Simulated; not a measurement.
# Sb2, r2SCAN: a self-consistent calculation at fixed positions

Program: an electronic-structure code (development build), plane waves with its own PAW datasets. The system is an isolated atom, molecule or cluster in a periodic box.

## Input

Lengths are in Å, energies in eV and positions fractional. Keys for the starting density, mixing and convergence are left out.

```yaml
crystal:
  lattice:
    - [12.347357, 0.0, 0.0]
    - [0.0, 11.183423, 0.0]
    - [0.0, 0.0, 9.060487]
  atoms:
    - { symbol: Sb, position: [0.863067, 0.834158, 0.61218] }
    - { symbol: Sb, position: [0.700099, 0.989942, 0.526741] }
kpoints:
  mp_grid: { grid: [1, 1, 1], shift: [0.0, 0.0, 0.0] }
magnetization:
  spin_polarized: false
scf:
  occupations: { method: fermi_dirac, width: 0.0904 }
  lower_state_search: "off"
hamiltonian:
  pseudopotentials: { kind: paw }
  xc: r2scan
basis:
  ecutwfc: 500
```

## Result

- Free energy: -12995.3613 eV per cell, -6497.6807 eV per atom (its zero depends on the PAW datasets)
- Energy extrapolated to zero smearing: -12995.3612 eV per cell
- Valence electrons: 30
- k-points at the start of the run: 1
- Spin: not polarised

Electrons near each atom are the smooth valence density's integral over a sphere (radii in Å: Sb 1.40). The spheres may overlap, only waves up to 11 Å⁻¹ are summed, and the values aren't ionic charges.

| Atom | Electrons |
|---|---|
| Sb 1 | 12.87 |
| Sb 2 | 12.87 |

Long-wave Fourier components of the smooth valence density, as its integral over the cell times exp(-iG·r), in electrons:

| h k l | d, Å | Re | Im |
|---|---|---|---|
| 1 0 0 | 12.347 | 4.96 | 24.7 |
| 0 1 0 | 11.183 | 21.5 | 13.3 |
| 0 0 1 | 9.060 | -24.4 | 11.4 |
| 1 1 0 | 8.289 | -9.53 | 25.8 |
| 1 -1 0 | 8.289 | 10.2 | 10.9 |
| 1 0 1 | 7.305 | -11.4 | -15.4 |
| 1 0 -1 | 7.305 | 6.14 | -25.3 |
| 0 1 1 | 7.040 | -25.8 | -3.01 |
| 0 1 -1 | 7.040 | -10.7 | -16.2 |
| 2 0 0 | 6.174 | -12.4 | 5.22 |
| 1 1 1 | 6.116 | -2.02 | -24.5 |
| 1 1 -1 | 6.116 | 17.7 | -17.5 |
| 1 -1 1 | 6.116 | -7.24 | -2.92 |
| 1 -1 -1 | 6.116 | -5.92 | -18.2 |

This state isn't known to be the ground state.
